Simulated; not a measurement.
# Cu2Be4, PBEsol: a self-consistent calculation at fixed positions

Program: an electronic-structure code (development build), plane waves with its own PAW datasets. The cell is a known structure type with other elements put in, then strained and with its atoms displaced. It was generated, and needn't be a real material.

## Input

Lengths are in Å, energies in eV and positions fractional. Keys for the starting density, mixing and convergence are left out.

```yaml
crystal:
  lattice:
    - [-0.000529, 2.947063, 2.948428]
    - [2.962029, -0.000488, 2.948387]
    - [2.959664, 2.944657, 0.001877]
  atoms:
    - { symbol: Cu, position: [0.96119, 0.001813, 0.993673], spin: 1, spin_axis: [0.19398, -0.97383, -0.11841] }
    - { symbol: Cu, position: [0.219986, 0.278165, 0.272486], spin: 1, spin_axis: [0.83735, 0.18326, 0.51504] }
    - { symbol: Be, position: [0.641847, 0.660873, 0.600243] }
    - { symbol: Be, position: [0.152722, 0.598964, 0.636994] }
    - { symbol: Be, position: [0.613609, 0.624081, 0.105402] }
    - { symbol: Be, position: [0.62107, 0.149145, 0.583874] }
kpoints:
  mp_grid: { grid: [5, 5, 5], shift: [0.0, 0.0, 0.0] }
magnetization:
  noncollinear: true
  spin_orbit: false
scf:
  occupations: { method: fermi_dirac }
hamiltonian:
  pseudopotentials: { kind: paw }
  xc: pbesol
basis:
  ecutwfc: 420
```

## Result

- Free energy: -13539.2719 eV per cell, -2256.5453 eV per atom (its zero depends on the PAW datasets)
- Energy extrapolated to zero smearing: -13539.2503 eV per cell
- Valence electrons: 46
- k-points at the start of the run: 63
- Spin: spinor wavefunctions, with every site's spin moment under 0.01 μB

Electrons near each atom are the smooth valence density's integral over a sphere (radii in Å: Cu 1.40, Be 1.31). The spheres may overlap, only waves up to 11 Å⁻¹ are summed, and the values aren't ionic charges.

| Atom | Electrons |
|---|---|
| Cu 1 | 19.04 |
| Cu 2 | 19.07 |
| Be 3 | 2.63 |
| Be 4 | 2.57 |
| Be 5 | 2.57 |
| Be 6 | 2.62 |

Long-wave Fourier components of the smooth valence density, as the integral over the cell of the density times exp(-iG·r), in electrons:

| h k l | d, Å | Re | Im |
|---|---|---|---|
| 1 0 0 | 3.409 | 16.5 | -10.2 |
| 0 1 0 | 3.409 | 11.4 | -14.2 |
| 1 1 1 | 3.409 | 15.9 | 17.9 |
| 0 0 1 | 3.406 | 11.8 | -13.5 |
| 0 1 1 | 2.961 | 0.58 | 4.95 |
| 1 1 0 | 2.947 | -0.47 | 3.21 |
| 1 0 1 | 2.946 | -0.30 | 3.35 |
| 1 2 1 | 2.090 | 22.5 | -0.40 |
| 1 -1 0 | 2.090 | 22.3 | 7.18 |
| 1 0 -1 | 2.088 | 22.6 | 6.13 |
| 1 1 2 | 2.087 | 22.4 | 0.48 |
| 2 1 1 | 2.084 | 21.9 | 6.60 |
| 0 1 -1 | 2.083 | 23.4 | -0.97 |
| 0 2 1 | 1.785 | 15.0 | 9.09 |

This state isn't known to be the ground state.
